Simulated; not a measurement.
# Cr2O4, PBE +U: a self-consistent calculation at fixed positions

Program: an electronic-structure code (development build), plane waves with its own PAW datasets. The cell is a known structure type with other elements put in, at an estimated volume. It was generated, and needn't be a real material.

## Input

Lengths are in Å, energies in eV and positions fractional. Keys for the starting density, mixing and convergence are left out.

```yaml
crystal:
  lattice:
    - [4.52676483, 0.0, 0.0]
    - [0.0, 4.52676483, 0.0]
    - [0.0, 0.0, 2.97567645]
  atoms:
    - { symbol: Cr, position: [0.0, 0.0, 0.0], spin: 2.0 }
    - { symbol: Cr, position: [0.5, 0.5, 0.5], spin: 2.0 }
    - { symbol: O, position: [0.304, 0.304, 0.0] }
    - { symbol: O, position: [0.696, 0.696, 0.0] }
    - { symbol: O, position: [0.804, 0.196, 0.5] }
    - { symbol: O, position: [0.196, 0.804, 0.5] }
kpoints:
  mp_grid: { grid: [4, 4, 6], shift: [0.5, 0.5, 0.5] }
magnetization:
  spin_polarized: true
scf:
  occupations: { method: fermi_dirac }
hamiltonian:
  pseudopotentials: { kind: paw }
  xc: pbe
  hubbard:
    projectors: all-electron-ortho-atomic
    sites: [{ species: Cr, l: d, u_eff: 3.91 }]
basis:
  ecutwfc: 420
```

## Result

- Free energy: -9020.5048 eV per cell, -1503.4175 eV per atom (its zero depends on the PAW datasets)
- Energy extrapolated to zero smearing: -9020.4765 eV per cell
- Valence electrons: 52
- k-points at the start of the run: 9
- Spin: collinear
- Total spin moment of the cell: about 4.0 μB

Electrons near each atom are the smooth valence density's integral over a sphere (radii in Å: Cr 1.40, O 0.95). The spheres may overlap, only waves up to 11 Å⁻¹ are summed, and the values aren't ionic charges. The spin moments are the program's own, from other spheres that don't overlap.

| Atom | Electrons | Spin moment, μB |
|---|---|---|
| Cr 1 | 14.26 | 2.15 |
| Cr 2 | 14.26 | 2.15 |
| O 3 | 5.69 | -0.30 |
| O 4 | 5.69 | -0.30 |
| O 5 | 5.69 | -0.30 |
| O 6 | 5.69 | -0.30 |

Long-wave Fourier components of the smooth valence density, as its integral over the cell times exp(-iG·r), in electrons:

| h k l | d, Å | Re | Im |
|---|---|---|---|
| 1 1 0 | 3.201 | 21.1 | 0.00 |
| 1 -1 0 | 3.201 | 21.1 | 0.00 |
| 0 1 1 | 2.487 | 10.9 | 0.00 |
| 0 1 -1 | 2.487 | 10.9 | 0.00 |
| 1 0 1 | 2.487 | 10.9 | 0.00 |
| 1 0 -1 | 2.487 | 10.9 | 0.00 |
| 0 2 0 | 2.263 | 3.99 | 0.00 |
| 2 0 0 | 2.263 | 3.99 | 0.00 |
| 1 1 1 | 2.179 | -11.9 | 0.00 |
| 1 1 -1 | 2.179 | -11.9 | 0.00 |
| 1 -1 1 | 2.179 | 11.9 | 0.00 |
| 1 -1 -1 | 2.179 | 11.9 | 0.00 |
| 1 2 0 | 2.024 | 7.29 | 0.00 |
| 1 -2 0 | 2.024 | -7.29 | 0.00 |

This state isn't known to be the ground state.
